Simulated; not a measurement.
# Rh2, PBE: a self-consistent calculation at fixed positions

Program: an electronic-structure code (development build), plane waves with its own PAW datasets. The cell is a known structure type with other elements put in, then strained and with its atoms displaced. It was generated, and needn't be a real material.

## Input

Lengths are in Å, energies in eV and positions fractional. Keys for the starting density, mixing and convergence are left out.

```yaml
crystal:
  lattice:
    - [2.601844, 0.003053, 0.102609]
    - [-1.298279, 2.270618, 0.013161]
    - [0.162485, 0.117876, 4.360745]
  atoms:
    - { symbol: Rh, position: [0.454791, 0.742639, 0.206118] }
    - { symbol: Rh, position: [0.599708, 0.277891, 0.747814] }
kpoints:
  mp_grid: { grid: [8, 8, 4], shift: [0.0, 0.5, 0.0] }
magnetization:
  spin_polarized: false
scf:
  occupations: { method: fermi_dirac }
  lower_state_search: "off"
hamiltonian:
  pseudopotentials: { kind: paw }
  xc: pbe
basis:
  ecutwfc: 420
```

## Result

- Free energy: -12804.8623 eV per cell, -6402.4312 eV per atom (its zero depends on the PAW datasets)
- Energy extrapolated to zero smearing: -12804.8168 eV per cell
- Valence electrons: 34
- k-points at the start of the run: 128
- Spin: not polarised

Electrons near each atom are the smooth valence density's integral over a sphere (radii in Å: Rh 1.40). The spheres may overlap, only waves up to 11 Å⁻¹ are summed, and the values aren't ionic charges.

| Atom | Electrons |
|---|---|
| Rh 1 | 16.76 |
| Rh 2 | 16.76 |

Long-wave Fourier components of the smooth valence density, as its integral over the cell times exp(-iG·r), in electrons:

| h k l | d, Å | Re | Im |
|---|---|---|---|
| 0 0 1 | 4.346 | 3.48 | 0.51 |
| 0 1 0 | 2.270 | -1.73 | 0.11 |
| 1 -1 0 | 2.254 | -5.30 | 0.57 |
| 1 0 0 | 2.253 | -13.9 | 2.41 |
| 0 0 2 | 2.173 | -13.9 | -4.13 |
| 1 0 1 | 2.082 | -7.82 | 0.21 |
| 0 1 1 | 2.059 | 13.4 | 1.08 |
| 1 -1 1 | 2.034 | 12.1 | 0.46 |
| 1 -1 -1 | 1.970 | -12.3 | 3.16 |
| 0 1 -1 | 1.968 | -12.7 | 2.69 |
| 1 0 -1 | 1.928 | 3.73 | -1.22 |
| 1 0 2 | 1.643 | 6.92 | 0.82 |
| 0 1 2 | 1.615 | 3.21 | 0.73 |
| 1 -1 2 | 1.596 | 4.91 | 0.91 |

This state isn't known to be the ground state.
